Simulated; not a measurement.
# Si4Ir4Ho2, revPBE: a self-consistent calculation at fixed positions

Program: an electronic-structure code (development build), plane waves with its own PAW datasets. The cell is strained, with displaced atoms. It was generated, and needn't be a real material.

## Input

Lengths are in Å, energies in eV and positions fractional. Keys for the starting density, mixing and convergence are left out.

```yaml
crystal:
  lattice:
    - [-2.215272, 5.886205, 4.920461]
    - [4.17271, -0.053016, -0.041135]
    - [2.109241, 2.007471, -5.021331]
  atoms:
    - { symbol: Si, position: [0.191444, 0.373788, 0.436857] }
    - { symbol: Si, position: [0.69509, 0.337824, 0.949121] }
    - { symbol: Si, position: [0.320594, 0.626373, 0.048533] }
    - { symbol: Si, position: [0.84001, 0.646469, 0.572303] }
    - { symbol: Ir, position: [0.376099, 0.246197, 0.912336] }
    - { symbol: Ir, position: [0.863128, 0.25372, 0.368764] }
    - { symbol: Ir, position: [0.106703, 0.731871, 0.633762] }
    - { symbol: Ir, position: [0.617253, 0.768019, 0.11874] }
    - { symbol: Ho, position: [0.001472, 0.998457, 0.010081] }
    - { symbol: Ho, position: [0.495805, 0.984712, 0.499557] }
kpoints:
  mp_grid: { grid: [3, 5, 4], shift: [0.5, 0.5, 0.0] }
magnetization:
  spin_polarized: false
scf:
  occupations: { method: fermi_dirac }
  lower_state_search: "off"
hamiltonian:
  pseudopotentials: { kind: paw }
  xc: revpbe
basis:
  ecutwfc: 420
```

## Result

- Free energy: -72989.0531 eV per cell, -7298.9053 eV per atom (its zero depends on the PAW datasets)
- Energy extrapolated to zero smearing: -72988.3634 eV per cell
- Valence electrons: 126
- k-points at the start of the run: 31
- Spin: not polarised

Electrons near each atom are the smooth valence density's integral over a sphere (radii in Å: Si 1.40, Ir 1.40, Ho 1.40). The spheres may overlap, only waves up to 11 Å⁻¹ are summed, and the values aren't ionic charges.

| Atom | Electrons |
|---|---|
| Si 1 | 3.73 |
| Si 2 | 4.27 |
| Si 3 | 4.59 |
| Si 4 | 4.85 |
| Ir 5 | 16.38 |
| Ir 6 | 16.39 |
| Ir 7 | 16.56 |
| Ir 8 | 16.46 |
| Ho 9 | 19.00 |
| Ho 10 | 18.97 |

Long-wave Fourier components of the smooth valence density, as its integral over the cell times exp(-iG·r), in electrons:

| h k l | d, Å | Re | Im |
|---|---|---|---|
| 1 0 0 | 7.271 | 0.17 | 0.80 |
| 0 0 1 | 5.141 | 3.60 | -3.04 |
| 1 0 -1 | 4.974 | -20.6 | -4.75 |
| 1 -1 -1 | 3.875 | 27.0 | 0.23 |
| 0 1 0 | 3.819 | 26.6 | 1.43 |
| 1 0 1 | 3.699 | 22.5 | 0.14 |
| 1 -1 0 | 3.661 | -2.84 | 1.12 |
| 2 0 0 | 3.636 | 28.5 | 1.41 |
| 0 1 1 | 3.607 | -1.12 | -5.39 |
| 2 0 -1 | 3.517 | -2.63 | -1.68 |
| 2 -1 -1 | 3.259 | -0.54 | 0.33 |
| 1 1 0 | 3.157 | -2.00 | 1.13 |
| 2 -1 0 | 2.905 | -7.88 | -6.25 |
| 1 1 1 | 2.829 | -7.76 | 0.33 |

This state isn't known to be the ground state.
